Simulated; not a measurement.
# InAg2Tm, PBE +U with spin-orbit coupling: a self-consistent calculation at fixed positions

Program: an electronic-structure code (development build), plane waves with its own PAW datasets. The cell is strained, with displaced atoms. It was generated, and needn't be a real material.

## Input

Lengths are in Å, energies in eV and positions fractional. Keys for the starting density, mixing and convergence are left out.

```yaml
crystal:
  lattice:
    - [-0.004206, 3.425387, 3.401133]
    - [3.391809, 0.001552, 3.395376]
    - [3.406345, 3.434165, -0.012984]
  atoms:
    - { symbol: In, position: [0.970712, 0.011076, 0.975265] }
    - { symbol: Ag, position: [0.272145, 0.270032, 0.205504] }
    - { symbol: Ag, position: [0.715462, 0.738004, 0.726248] }
    - { symbol: Tm, position: [0.488738, 0.464695, 0.519251] }
kpoints:
  mp_grid: { grid: [5, 5, 5], shift: [0.5, 0.5, 0.0] }
magnetization:
  noncollinear: true
  spin_orbit: true
scf:
  occupations: { method: gaussian, width: 0.0239 }
hamiltonian:
  pseudopotentials: { kind: paw_fr }
  xc: pbe
  hubbard:
    projectors: all-electron-ortho-atomic
    sites: [{ species: Ag, l: d, u_eff: 2.66 }]
basis:
  ecutwfc: 420
```

## Result

- Free energy: -33712.2242 eV per cell, -8428.0561 eV per atom (its zero depends on the PAW datasets)
- Energy extrapolated to zero smearing: -33712.2194 eV per cell
- Valence electrons: 74
- k-points at the start of the run: 63
- Spin: spinor wavefunctions, with every site's spin moment under 0.01 μB

Electrons near each atom are the smooth valence density's integral over a sphere (radii in Å: In 1.40, Ag 1.40, Tm 1.40). The spheres may overlap, only waves up to 11 Å⁻¹ are summed, and the values aren't ionic charges.

| Atom | Electrons |
|---|---|
| In 1 | 11.56 |
| Ag 2 | 18.24 |
| Ag 3 | 18.21 |
| Tm 4 | 20.99 |

Eigenvalues of the Hubbard occupation matrices (spin and orbital together):

- Ag 2 4d: 0.97 0.97 0.97 0.97 0.98 0.98 0.98 0.98 0.98 0.98
- Ag 3 4d: 0.97 0.97 0.97 0.97 0.98 0.98 0.98 0.98 0.98 0.98

Long-wave Fourier components of the smooth valence density, as its integral over the cell times exp(-iG·r), in electrons:

| h k l | d, Å | Re | Im |
|---|---|---|---|
| 0 0 1 | 3.953 | -6.82 | 4.05 |
| 1 0 0 | 3.940 | -14.1 | 0.22 |
| 1 1 1 | 3.933 | -2.67 | 0.82 |
| 0 1 0 | 3.931 | -11.3 | -4.53 |
| 1 0 1 | 3.429 | -1.73 | -4.94 |
| 1 1 0 | 3.405 | -1.97 | 5.47 |
| 0 1 1 | 3.401 | -1.87 | -2.76 |
| 0 1 -1 | 2.419 | 38.8 | -1.65 |
| 1 1 2 | 2.418 | 37.8 | 12.0 |
| 2 1 1 | 2.413 | 37.3 | 11.0 |
| 1 0 -1 | 2.413 | 39.4 | -0.77 |
| 1 -1 0 | 2.411 | 40.1 | 0.78 |
| 1 2 1 | 2.400 | 37.7 | 10.4 |
| 1 0 2 | 2.069 | -6.74 | 4.79 |

A later search on this cell and these settings reached a state 77 meV per atom lower, so the state above isn't the ground state. An open f shell has many self-consistent states, and a run often ends in a higher one.
